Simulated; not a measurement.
# Rh2YW2, a composed functional: a self-consistent calculation at fixed positions

Program: an electronic-structure code (development build), plane waves with its own PAW datasets. The cell is a known structure type with other elements put in, at an estimated volume. It was generated, and needn't be a real material.

## Input

Lengths are in Å, energies in eV and positions fractional. Keys for the starting density, mixing and convergence are left out.

```yaml
crystal:
  lattice:
    - [0.0, 4.06207358, 0.0]
    - [4.06207358, 0.0, 0.0]
    - [2.03103679, 2.03103679, -4.99807727]
  atoms:
    - { symbol: Rh, position: [0.75, 0.25, 0.5] }
    - { symbol: Rh, position: [0.25, 0.75, 0.5] }
    - { symbol: "Y", position: [0.0, 0.0, 0.0] }
    - { symbol: W, position: [0.375, 0.375, 0.25] }
    - { symbol: W, position: [0.625, 0.625, 0.75] }
kpoints:
  mp_grid: { grid: [5, 5, 4], shift: [0.0, 0.0, 0.0] }
magnetization:
  spin_polarized: false
scf:
  occupations: { method: gaussian, width: 0.1824 }
  lower_state_search: "off"
hamiltonian:
  pseudopotentials: { kind: paw }
  xc: { exchange: r2scan, correlation: pbe }
basis:
  ecutwfc: 500
```

## Result

- Free energy: -37476.8595 eV per cell, -7495.3719 eV per atom (its zero depends on the PAW datasets)
- Energy extrapolated to zero smearing: -37476.8312 eV per cell
- Valence electrons: 73
- k-points at the start of the run: 33
- Spin: not polarised

Electrons near each atom are the smooth valence density's integral over a sphere (radii in Å: Rh 1.40, Y 1.40, W 1.40). The spheres may overlap, only waves up to 11 Å⁻¹ are summed, and the values aren't ionic charges.

| Atom | Electrons |
|---|---|
| Rh 1 | 17.06 |
| Rh 2 | 17.06 |
| Y 3 | 8.97 |
| W 4 | 13.10 |
| W 5 | 13.10 |

Long-wave Fourier components of the smooth valence density, as its integral over the cell times exp(-iG·r), in electrons:

| h k l | d, Å | Re | Im |
|---|---|---|---|
| 0 0 1 | 4.998 | -20.2 | 0.00 |
| 0 1 0 | 3.763 | -6.42 | 0.00 |
| 0 1 1 | 3.763 | -6.42 | 0.00 |
| 1 0 0 | 3.763 | -6.42 | 0.00 |
| 1 0 1 | 3.763 | -6.42 | 0.00 |
| 1 1 1 | 2.872 | -1.73 | 0.00 |
| 1 -1 0 | 2.872 | -1.73 | 0.00 |
| 0 1 2 | 2.576 | 12.8 | 0.00 |
| 0 1 -1 | 2.576 | 12.8 | 0.00 |
| 1 0 2 | 2.576 | 12.8 | 0.00 |
| 1 0 -1 | 2.576 | 12.8 | 0.00 |
| 0 0 2 | 2.499 | 10.7 | 0.00 |
| 1 1 0 | 2.490 | 22.0 | 0.00 |
| 1 1 2 | 2.490 | 22.0 | 0.00 |

This state isn't known to be the ground state.
